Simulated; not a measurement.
# S4GeHgCr2, PBE: a self-consistent calculation at fixed positions

Program: an electronic-structure code (development build), plane waves with its own PAW datasets. The cell is a known structure type with other elements put in, at an estimated volume. It was generated, and needn't be a real material.

## Input

Lengths are in Å, energies in eV and positions fractional. Keys for the starting density, mixing and convergence are left out.

```yaml
crystal:
  lattice:
    - [0.0, 5.444636, 0.0]
    - [5.444636, 0.0, 0.0]
    - [2.722318, 2.722318, -5.230167]
  atoms:
    - { symbol: S, position: [0.4, 0.4, 0.7358] }
    - { symbol: S, position: [0.6, 0.1358, 0.2642] }
    - { symbol: S, position: [0.8642, 0.8642, 0.7358] }
    - { symbol: S, position: [0.1358, 0.6, 0.2642] }
    - { symbol: Ge, position: [0.5, 0.5, 0.0] }
    - { symbol: Hg, position: [0.0, 0.0, 0.0] }
    - { symbol: Cr, position: [0.75, 0.25, 0.5], spin: 3.0 }
    - { symbol: Cr, position: [0.25, 0.75, 0.5], spin: -3.0 }
kpoints:
  mp_grid: { grid: [4, 4, 4], shift: [0.0, 0.0, 0.0] }
magnetization:
  spin_polarized: true
  magnetic_field: 15.43
scf:
  occupations: { method: gaussian, width: 0.0722 }
hamiltonian:
  pseudopotentials: { kind: paw }
  xc: pbe
basis:
  ecutwfc: 420
```

## Result

- Free energy: -28472.7617 eV per cell, -3559.0952 eV per atom (its zero depends on the PAW datasets)
- Energy extrapolated to zero smearing: -28472.7599 eV per cell
- Valence electrons: 86
- k-points at the start of the run: 14
- Spin: collinear
- Total spin moment of the cell: about 0.0 μB

Electrons near each atom are the smooth valence density's integral over a sphere (radii in Å: S 1.32, Ge 1.40, Hg 1.40, Cr 1.40). The spheres may overlap, only waves up to 11 Å⁻¹ are summed, and the values aren't ionic charges. The spin moments are the program's own, from other spheres that don't overlap.

| Atom | Electrons | Spin moment, μB |
|---|---|---|
| S 1 | 5.60 | 0.00 |
| S 2 | 5.60 | 0.00 |
| S 3 | 5.60 | 0.00 |
| S 4 | 5.60 | 0.00 |
| Ge 5 | 13.30 | 0.00 |
| Hg 6 | 18.72 | 0.00 |
| Cr 7 | 13.57 | 2.97 |
| Cr 8 | 13.57 | -2.97 |

Long-wave Fourier components of the smooth valence density, as its integral over the cell times exp(-iG·r), in electrons:

| h k l | d, Å | Re | Im |
|---|---|---|---|
| 0 0 1 | 5.230 | 3.11 | 0.00 |
| 0 1 0 | 4.830 | 3.32 | 0.00 |
| 0 1 1 | 4.830 | 3.32 | 0.00 |
| 1 0 0 | 4.830 | 3.32 | 0.00 |
| 1 0 1 | 4.830 | 3.32 | 0.00 |
| 1 1 1 | 3.850 | 4.14 | 0.00 |
| 1 -1 0 | 3.850 | 4.14 | 0.00 |
| 1 1 0 | 3.100 | 41.8 | 10.9 |
| 1 1 2 | 3.100 | 41.8 | -10.9 |
| 1 -1 1 | 3.100 | 41.8 | 10.9 |
| 1 -1 -1 | 3.100 | 41.8 | -10.9 |
| 0 1 2 | 2.936 | 3.73 | 0.00 |
| 0 1 -1 | 2.936 | 3.73 | 0.00 |
| 1 0 2 | 2.936 | 3.73 | 0.00 |

This state isn't known to be the ground state.
